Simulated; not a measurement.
# F6MgRh, a composed functional: a self-consistent calculation at fixed positions

Program: an electronic-structure code (development build), plane waves with its own PAW datasets. The cell is a known structure type with other elements put in, at an estimated volume. It was generated, and needn't be a real material.

## Input

Lengths are in Å, energies in eV and positions fractional. Keys for the starting density, mixing and convergence are left out.

```yaml
crystal:
  lattice:
    - [2.488743, 4.310622, 0.0]
    - [-2.488743, 4.310622, 0.0]
    - [0.0, -2.873748, 4.491061]
  atoms:
    - { symbol: F, position: [0.244, 0.624, 0.775] }
    - { symbol: F, position: [0.907, 0.244, 0.775] }
    - { symbol: F, position: [0.624, 0.907, 0.775] }
    - { symbol: F, position: [0.756, 0.376, 0.225] }
    - { symbol: F, position: [0.093, 0.756, 0.225] }
    - { symbol: F, position: [0.376, 0.093, 0.225] }
    - { symbol: Mg, position: [0.5, 0.5, 0.5] }
    - { symbol: Rh, position: [0.0, 0.0, 0.0] }
kpoints:
  mp_grid: { grid: [5, 5, 4], shift: [0.0, 0.0, 0.5] }
magnetization:
  spin_polarized: false
scf:
  occupations: { method: cold, width: 0.0174 }
  lower_state_search: "off"
hamiltonian:
  pseudopotentials: { kind: paw }
  xc: { exchange: { slater: 0.78, b88: 0.22 }, correlation: lyp }
basis:
  ecutwfc: 420
```

## Result

- Free energy: -12913.0955 eV per cell, -1614.1369 eV per atom (its zero depends on the PAW datasets)
- Energy extrapolated to zero smearing: -12913.0956 eV per cell
- Valence electrons: 69
- k-points at the start of the run: 50
- Spin: not polarised

Electrons near each atom are the smooth valence density's integral over a sphere (radii in Å: F 0.96, Mg 1.40, Rh 1.40). The spheres may overlap, only waves up to 11 Å⁻¹ are summed, and the values aren't ionic charges.

| Atom | Electrons |
|---|---|
| F 1 | 6.73 |
| F 2 | 6.73 |
| F 3 | 6.73 |
| F 4 | 6.73 |
| F 5 | 6.73 |
| F 6 | 6.73 |
| Mg 7 | 9.39 |
| Rh 8 | 17.81 |

Long-wave Fourier components of the smooth valence density, as its integral over the cell times exp(-iG·r), in electrons:

| h k l | d, Å | Re | Im |
|---|---|---|---|
| 0 0 1 | 4.491 | 11.0 | 0.00 |
| 0 1 0 | 4.106 | 6.75 | 0.00 |
| 1 0 0 | 4.106 | 6.75 | 0.00 |
| 1 1 -1 | 4.106 | 6.75 | 0.00 |
| 0 1 -1 | 3.631 | 22.6 | 0.00 |
| 1 0 -1 | 3.631 | 22.6 | 0.00 |
| 1 1 0 | 3.631 | 22.6 | 0.00 |
| 1 1 -2 | 2.654 | 13.7 | 0.00 |
| 0 1 1 | 2.654 | 13.7 | 0.00 |
| 1 0 1 | 2.654 | 13.7 | 0.00 |
| 1 2 -1 | 2.489 | 1.30 | 0.00 |
| 1 -1 0 | 2.489 | 1.30 | 0.00 |
| 2 1 -1 | 2.489 | 1.30 | 0.00 |
| 0 1 -2 | 2.285 | 1.06 | 0.00 |

This state isn't known to be the ground state.
